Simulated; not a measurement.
# Bi4Cl4Se4, a composed functional: a self-consistent calculation at fixed positions

Program: an electronic-structure code (development build), plane waves with its own PAW datasets. The cell is a known structure type with other elements put in, at an estimated volume. It was generated, and needn't be a real material.

## Input

Lengths are in Å, energies in eV and positions fractional. Keys for the starting density, mixing and convergence are left out.

```yaml
crystal:
  lattice:
    - [7.809569, 0.0, 0.0]
    - [0.0, 10.010448, 0.0]
    - [0.0, 0.0, 4.056919]
  atoms:
    - { symbol: Bi, position: [0.14, 0.138, 0.25] }
    - { symbol: Bi, position: [0.86, 0.862, 0.75] }
    - { symbol: Bi, position: [0.64, 0.362, 0.25] }
    - { symbol: Bi, position: [0.36, 0.638, 0.75] }
    - { symbol: Cl, position: [0.5, 0.79, 0.25] }
    - { symbol: Cl, position: [0.5, 0.21, 0.75] }
    - { symbol: Cl, position: [0.0, 0.71, 0.25] }
    - { symbol: Cl, position: [0.0, 0.29, 0.75] }
    - { symbol: Se, position: [0.77, 0.04, 0.25] }
    - { symbol: Se, position: [0.23, 0.96, 0.75] }
    - { symbol: Se, position: [0.27, 0.46, 0.25] }
    - { symbol: Se, position: [0.73, 0.54, 0.75] }
kpoints:
  mp_grid: { grid: [3, 2, 5], shift: [0.5, 0.5, 0.5] }
magnetization:
  spin_polarized: false
scf:
  occupations: { method: fermi_dirac, width: 0.0338 }
  lower_state_search: "off"
hamiltonian:
  pseudopotentials: { kind: paw }
  xc: { exchange: { b88: 0.26, slater: 0.74 }, correlation: pbe }
basis:
  ecutwfc: 420
```

## Result

- Free energy: -74112.7039 eV per cell, -6176.0587 eV per atom (its zero depends on the PAW datasets)
- Energy extrapolated to zero smearing: -74112.7039 eV per cell
- Valence electrons: 152
- k-points at the start of the run: 6
- Spin: not polarised

Electrons near each atom are the smooth valence density's integral over a sphere (radii in Å: Bi 1.40, Cl 1.28, Se 1.40). The spheres may overlap, only waves up to 11 Å⁻¹ are summed, and the values aren't ionic charges.

| Atom | Electrons |
|---|---|
| Bi 1 | 12.62 |
| Bi 2 | 12.62 |
| Bi 3 | 12.62 |
| Bi 4 | 12.62 |
| Cl 5 | 6.14 |
| Cl 6 | 6.14 |
| Cl 7 | 6.14 |
| Cl 8 | 6.14 |
| Se 9 | 14.88 |
| Se 10 | 14.88 |
| Se 11 | 14.88 |
| Se 12 | 14.88 |

Long-wave Fourier components of the smooth valence density, as its integral over the cell times exp(-iG·r), in electrons:

| h k l | d, Å | Re | Im |
|---|---|---|---|
| 1 1 0 | 6.157 | 21.6 | 0.00 |
| 1 -1 0 | 6.157 | 21.6 | 0.00 |
| 0 2 0 | 5.005 | 21.5 | 0.00 |
| 1 2 0 | 4.214 | -6.63 | 0.00 |
| 1 -2 0 | 4.214 | 6.63 | 0.00 |
| 2 0 0 | 3.905 | -37.2 | 0.00 |
| 0 1 1 | 3.760 | -23.8 | 0.00 |
| 0 1 -1 | 3.760 | 23.8 | 0.00 |
| 2 1 0 | 3.638 | -24.9 | 0.00 |
| 2 -1 0 | 3.638 | 24.9 | 0.00 |
| 1 1 1 | 3.388 | 27.4 | 0.00 |
| 1 1 -1 | 3.388 | -27.4 | 0.00 |
| 1 -1 1 | 3.388 | 27.4 | 0.00 |
| 1 -1 -1 | 3.388 | -27.4 | 0.00 |

This state isn't known to be the ground state.
